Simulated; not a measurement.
# TmCl, PBE: a self-consistent calculation at fixed positions

Program: an electronic-structure code (development build), plane waves with its own PAW datasets. The cell is a known structure type with other elements put in, at an estimated volume. It was generated, and needn't be a real material.

## Input

Lengths are in Å, energies in eV and positions fractional. Keys for the starting density, mixing and convergence are left out.

```yaml
crystal:
  lattice:
    - [0.0, 3.027392, 3.027392]
    - [3.027392, 0.0, 3.027392]
    - [3.027392, 3.027392, 0.0]
  atoms:
    - { symbol: Tm, position: [0.0, 0.0, 0.0] }
    - { symbol: Cl, position: [0.5, 0.5, 0.5] }
kpoints:
  mp_grid: { grid: [5, 5, 5], shift: [0.0, 0.0, 0.0] }
magnetization:
  spin_polarized: false
scf:
  occupations: { method: fermi_dirac, width: 0.0175 }
  lower_state_search: "off"
hamiltonian:
  pseudopotentials: { kind: paw }
  xc: pbe
basis:
  ecutwfc: 420
```

## Result

- Free energy: -13993.4056 eV per cell, -6996.7028 eV per atom (its zero depends on the PAW datasets)
- Energy extrapolated to zero smearing: -13993.3950 eV per cell
- Valence electrons: 30
- k-points at the start of the run: 10
- Spin: not polarised

Electrons near each atom are the smooth valence density's integral over a sphere (radii in Å: Tm 1.40, Cl 1.28). The spheres may overlap, only waves up to 11 Å⁻¹ are summed, and the values aren't ionic charges.

| Atom | Electrons |
|---|---|
| Tm 1 | 20.87 |
| Cl 2 | 6.22 |

Long-wave Fourier components of the smooth valence density, as its integral over the cell times exp(-iG·r), in electrons:

| h k l | d, Å | Re | Im |
|---|---|---|---|
| 0 0 1 | 3.496 | 13.0 | 0.00 |
| 0 1 0 | 3.496 | 13.0 | 0.00 |
| 1 0 0 | 3.496 | 13.0 | 0.00 |
| 1 1 1 | 3.496 | 13.0 | 0.00 |
| 0 1 1 | 3.027 | 19.5 | 0.00 |
| 1 0 1 | 3.027 | 19.5 | 0.00 |
| 1 1 0 | 3.027 | 19.5 | 0.00 |
| 0 1 -1 | 2.141 | 14.3 | 0.00 |
| 1 0 -1 | 2.141 | 14.3 | 0.00 |
| 1 1 2 | 2.141 | 14.3 | 0.00 |
| 1 -1 0 | 2.141 | 14.3 | 0.00 |
| 1 2 1 | 2.141 | 14.3 | 0.00 |
| 2 1 1 | 2.141 | 14.3 | 0.00 |
| 0 1 2 | 1.826 | 9.78 | 0.00 |

This state isn't known to be the ground state.
